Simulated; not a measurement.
# Pb4P2O6Cl4Pd, PBE: a self-consistent calculation at fixed positions

Program: an electronic-structure code (development build), plane waves with its own PAW datasets. The cell is a crystal's, with a point defect. It was generated, and needn't be a real material.

## Input

Lengths are in Å, energies in eV and positions fractional. Keys for the starting density, mixing and convergence are left out.

```yaml
crystal:
  lattice:
    - [6.35086, 0.112651, -0.022893]
    - [0.097097, 5.463975, -0.009655]
    - [-0.144064, -0.018204, 9.108542]
  atoms:
    - { symbol: Pb, position: [0.289798, 0.245357, 0.440262] }
    - { symbol: Pb, position: [0.709897, 0.748428, 0.55395] }
    - { symbol: Pb, position: [0.526194, 0.244568, 0.838894] }
    - { symbol: Pb, position: [0.477623, 0.75698, 0.161075] }
    - { symbol: P, position: [0.782888, 0.249, 0.319942] }
    - { symbol: P, position: [0.229695, 0.746395, 0.689898] }
    - { symbol: O, position: [0.742482, 0.248265, 0.115705] }
    - { symbol: O, position: [0.254894, 0.744604, 0.876162] }
    - { symbol: O, position: [0.590274, 0.008433, 0.353109] }
    - { symbol: O, position: [0.401596, 0.523052, 0.65168] }
    - { symbol: O, position: [0.396064, 0.986625, 0.648806] }
    - { symbol: O, position: [0.597479, 0.477126, 0.35435] }
    - { symbol: Cl, position: [0.23747, 0.253883, 0.095264] }
    - { symbol: Cl, position: [0.75664, 0.755353, 0.900453] }
    - { symbol: Cl, position: [0.881289, 0.243801, 0.657609] }
    - { symbol: Cl, position: [0.115013, 0.749013, 0.34098] }
    - { symbol: Pd, position: [0.966216, 0.194887, 0.943196] }
kpoints:
  mp_grid: { grid: [3, 4, 2], shift: [0.0, 0.5, 0.0] }
magnetization:
  spin_polarized: false
scf:
  occupations: { method: fermi_dirac }
  lower_state_search: "off"
hamiltonian:
  pseudopotentials: { kind: paw }
  xc: pbe
basis:
  ecutwfc: 420
```

## Result

- Free energy: -63835.1901 eV per cell, -3755.0112 eV per atom (its zero depends on the PAW datasets)
- Energy extrapolated to zero smearing: -63835.0689 eV per cell
- Valence electrons: 148
- k-points at the start of the run: 12
- Spin: not polarised

Electrons near each atom are the smooth valence density's integral over a sphere (radii in Å: Pb 1.40, P 1.39, O 0.95, Cl 1.28, Pd 1.40). The spheres may overlap, only waves up to 11 Å⁻¹ are summed, and the values aren't ionic charges.

| Atom | Electrons |
|---|---|
| Pb 1 | 11.84 |
| Pb 2 | 11.84 |
| Pb 3 | 11.85 |
| Pb 4 | 11.81 |
| P 5 | 5.31 |
| P 6 | 6.26 |
| O 7 | 5.54 |
| O 8 | 5.61 |
| O 9 | 5.67 |
| O 10 | 5.78 |
| O 11 | 5.71 |
| O 12 | 5.73 |
| Cl 13 | 6.30 |
| Cl 14 | 6.17 |
| Cl 15 | 6.22 |
| Cl 16 | 6.20 |
| Pd 17 | 17.14 |

Long-wave Fourier components of the smooth valence density, as its integral over the cell times exp(-iG·r), in electrons:

| h k l | d, Å | Re | Im |
|---|---|---|---|
| 0 0 1 | 9.108 | 0.31 | 6.17 |
| 1 0 0 | 6.347 | -21.1 | 3.24 |
| 0 1 0 | 5.461 | 6.47 | -14.2 |
| 1 0 -1 | 5.255 | 14.0 | -1.95 |
| 1 0 1 | 5.161 | 13.2 | 8.06 |
| 0 1 -1 | 4.691 | 1.66 | -14.8 |
| 0 1 1 | 4.677 | 7.71 | -11.7 |
| 0 0 2 | 4.554 | 7.48 | 10.7 |
| 1 1 0 | 4.214 | 4.67 | -12.3 |
| 1 -1 0 | 4.069 | 3.03 | 14.1 |
| 1 1 -1 | 3.847 | 22.3 | -13.6 |
| 1 1 1 | 3.802 | 14.5 | -5.98 |
| 1 0 -2 | 3.734 | 16.1 | -4.88 |
| 1 -1 -1 | 3.729 | -12.8 | 12.8 |

This state isn't known to be the ground state.
